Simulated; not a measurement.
# Ru4Hf3, a composed functional: a self-consistent calculation at fixed positions

Program: an electronic-structure code (development build), plane waves with its own PAW datasets. The cell is a crystal's, with a point defect. It was generated, and needn't be a real material.

## Input

Lengths are in Å, energies in eV and positions fractional. Keys for the starting density, mixing and convergence are left out.

```yaml
crystal:
  lattice:
    - [6.506425, 0.021543, 0.032754]
    - [0.021543, 6.473743, -0.10735]
    - [0.016377, -0.053675, 3.110519]
  atoms:
    - { symbol: Ru, position: [0.276552, 0.242448, 0.524423] }
    - { symbol: Ru, position: [0.248516, 0.756291, 0.511523] }
    - { symbol: Ru, position: [0.757963, 0.263256, 0.538084] }
    - { symbol: Ru, position: [0.752458, 0.759922, 0.480849] }
    - { symbol: Hf, position: [0.998153, 0.977418, 0.957309] }
    - { symbol: Hf, position: [0.977713, 0.505287, 0.009005] }
    - { symbol: Hf, position: [0.484544, 0.007525, 0.014677] }
kpoints:
  mp_grid: { grid: [3, 3, 6], shift: [0.5, 0.0, 0.0] }
magnetization:
  spin_polarized: false
scf:
  occupations: { method: gaussian, width: 0.2348 }
  lower_state_search: "off"
hamiltonian:
  pseudopotentials: { kind: paw }
  xc: { exchange: { rpw86: 0.53, slater: 0.47 }, correlation: pbe }
basis:
  ecutwfc: 420
```

## Result

- Free energy: -70101.6110 eV per cell, -10014.5159 eV per atom (its zero depends on the PAW datasets)
- Energy extrapolated to zero smearing: -70101.5145 eV per cell
- Valence electrons: 142
- k-points at the start of the run: 28
- Spin: not polarised

Electrons near each atom are the smooth valence density's integral over a sphere (radii in Å: Ru 1.40, Hf 1.40). The spheres may overlap, only waves up to 11 Å⁻¹ are summed, and the values aren't ionic charges.

| Atom | Electrons |
|---|---|
| Ru 1 | 15.12 |
| Ru 2 | 15.21 |
| Ru 3 | 15.14 |
| Ru 4 | 15.26 |
| Hf 5 | 24.34 |
| Hf 6 | 24.24 |
| Hf 7 | 24.32 |

Long-wave Fourier components of the smooth valence density, as its integral over the cell times exp(-iG·r), in electrons:

| h k l | d, Å | Re | Im |
|---|---|---|---|
| 1 0 0 | 6.506 | 22.1 | 1.46 |
| 0 1 0 | 6.471 | 24.2 | 3.03 |
| 1 1 0 | 4.604 | -21.4 | 0.33 |
| 1 -1 0 | 4.572 | -21.2 | -12.8 |
| 2 0 0 | 3.253 | 13.1 | 13.7 |
| 0 2 0 | 3.235 | 13.0 | 5.01 |
| 0 0 1 | 3.109 | 13.4 | 5.51 |
| 2 1 0 | 2.914 | 20.3 | 0.67 |
| 1 2 0 | 2.905 | 14.0 | 6.50 |
| 2 -1 0 | 2.898 | 12.5 | -2.52 |
| 1 -2 0 | 2.889 | 19.8 | -4.65 |
| 0 1 -1 | 2.840 | 11.8 | -1.94 |
| 1 0 1 | 2.817 | 17.6 | 5.88 |
| 1 0 -1 | 2.794 | 15.7 | -3.93 |

This state isn't known to be the ground state.
